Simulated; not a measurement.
# Ni2Si2Y, PBE: a self-consistent calculation at fixed positions

Program: an electronic-structure code (development build), plane waves with its own PAW datasets. The cell is a known structure type with other elements put in, at an estimated volume. It was generated, and needn't be a real material.

## Input

Lengths are in Å, energies in eV and positions fractional. Keys for the starting density, mixing and convergence are left out.

```yaml
crystal:
  lattice:
    - [0.0, 3.976924, 0.0]
    - [3.976924, 0.0, 0.0]
    - [1.988462, 1.988462, -4.783426]
  atoms:
    - { symbol: Ni, position: [0.75, 0.25, 0.5] }
    - { symbol: Ni, position: [0.25, 0.75, 0.5] }
    - { symbol: Si, position: [0.375, 0.375, 0.25] }
    - { symbol: Si, position: [0.625, 0.625, 0.75] }
    - { symbol: "Y", position: [0.0, 0.0, 0.0] }
kpoints:
  mp_grid: { grid: [5, 5, 4], shift: [0.5, 0.5, 0.0] }
magnetization:
  spin_polarized: false
scf:
  occupations: { method: fermi_dirac }
  lower_state_search: "off"
hamiltonian:
  pseudopotentials: { kind: paw }
  xc: pbe
basis:
  ecutwfc: 420
```

## Result

- Free energy: -16804.1053 eV per cell, -3360.8211 eV per atom (its zero depends on the PAW datasets)
- Energy extrapolated to zero smearing: -16804.0473 eV per cell
- Valence electrons: 55
- k-points at the start of the run: 33
- Spin: not polarised

Electrons near each atom are the smooth valence density's integral over a sphere (radii in Å: Ni 1.38, Si 1.40, Y 1.40). The spheres may overlap, only waves up to 11 Å⁻¹ are summed, and the values aren't ionic charges.

| Atom | Electrons |
|---|---|
| Ni 1 | 17.95 |
| Ni 2 | 17.95 |
| Si 3 | 3.74 |
| Si 4 | 3.74 |
| Y 5 | 8.93 |

Long-wave Fourier components of the smooth valence density, as its integral over the cell times exp(-iG·r), in electrons:

| h k l | d, Å | Re | Im |
|---|---|---|---|
| 0 0 1 | 4.783 | -24.1 | 0.00 |
| 0 1 0 | 3.672 | 4.00 | 0.00 |
| 0 1 1 | 3.672 | 4.01 | 0.00 |
| 1 0 0 | 3.672 | 4.00 | 0.00 |
| 1 0 1 | 3.672 | 4.01 | 0.00 |
| 1 1 1 | 2.812 | -19.8 | 0.00 |
| 1 -1 0 | 2.812 | -19.8 | 0.00 |
| 0 1 -1 | 2.488 | 4.83 | 0.00 |
| 1 0 -1 | 2.488 | 4.83 | 0.00 |
| 0 1 2 | 2.488 | 4.84 | 0.00 |
| 1 0 2 | 2.488 | 4.84 | 0.00 |
| 1 1 0 | 2.424 | 28.0 | 0.00 |
| 1 1 2 | 2.424 | 28.0 | 0.00 |
| 1 -1 1 | 2.424 | 28.0 | 0.00 |

This state isn't known to be the ground state.
